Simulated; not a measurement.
# NdPb3, PBE: a self-consistent calculation at fixed positions

Program: an electronic-structure code (development build), plane waves with its own PAW datasets. The cell is strained, with displaced atoms. It was generated, and needn't be a real material.

## Input

Lengths are in Å, energies in eV and positions fractional. Keys for the starting density, mixing and convergence are left out.

```yaml
crystal:
  lattice:
    - [4.752983, -0.108244, 0.061496]
    - [-0.108244, 4.918795, -0.084524]
    - [0.061496, -0.084524, 4.909173]
  atoms:
    - { symbol: Nd, position: [0.026222, 0.98942, 0.969586] }
    - { symbol: Pb, position: [0.003363, 0.473473, 0.53771] }
    - { symbol: Pb, position: [0.465332, 0.954618, 0.497515] }
    - { symbol: Pb, position: [0.548086, 0.574266, 0.960282] }
kpoints:
  mp_grid: { grid: [4, 4, 4], shift: [0.0, 0.5, 0.0] }
magnetization:
  spin_polarized: false
scf:
  occupations: { method: fermi_dirac }
  lower_state_search: "off"
hamiltonian:
  pseudopotentials: { kind: paw }
  xc: pbe
basis:
  ecutwfc: 420
```

## Result

- Free energy: -43049.2857 eV per cell, -10762.3214 eV per atom (its zero depends on the PAW datasets)
- Energy extrapolated to zero smearing: -43048.9953 eV per cell
- Valence electrons: 56
- k-points at the start of the run: 32
- Spin: not polarised

Electrons near each atom are the smooth valence density's integral over a sphere (radii in Å: Nd 1.40, Pb 1.40). The spheres may overlap, only waves up to 11 Å⁻¹ are summed, and the values aren't ionic charges.

| Atom | Electrons |
|---|---|
| Nd 1 | 11.60 |
| Pb 2 | 12.10 |
| Pb 3 | 12.12 |
| Pb 4 | 12.15 |

Long-wave Fourier components of the smooth valence density, as the integral over the cell of the density times exp(-iG·r), in electrons:

| h k l | d, Å | Re | Im |
|---|---|---|---|
| 0 1 0 | 4.913 | 0.21 | 6.78 |
| 0 0 1 | 4.906 | -0.84 | 6.96 |
| 1 0 0 | 4.748 | -0.07 | -1.00 |
| 0 1 -1 | 3.531 | 0.77 | 5.85 |
| 1 -1 0 | 3.492 | -1.06 | 1.78 |
| 1 0 1 | 3.454 | -0.86 | 4.85 |
| 0 1 1 | 3.415 | -0.68 | 0.74 |
| 1 0 -1 | 3.371 | -0.20 | 1.64 |
| 1 1 0 | 3.341 | -2.24 | -11.7 |
| 1 -1 1 | 2.903 | 26.7 | -0.69 |
| 1 -1 -1 | 2.791 | 26.0 | -3.28 |
| 1 1 -1 | 2.769 | 21.5 | -1.73 |
| 1 1 1 | 2.754 | 24.3 | -0.04 |
| 0 2 0 | 2.457 | 18.8 | 1.09 |

This state isn't known to be the ground state. Spin polarisation was switched off, and a magnetic state may lie much lower.
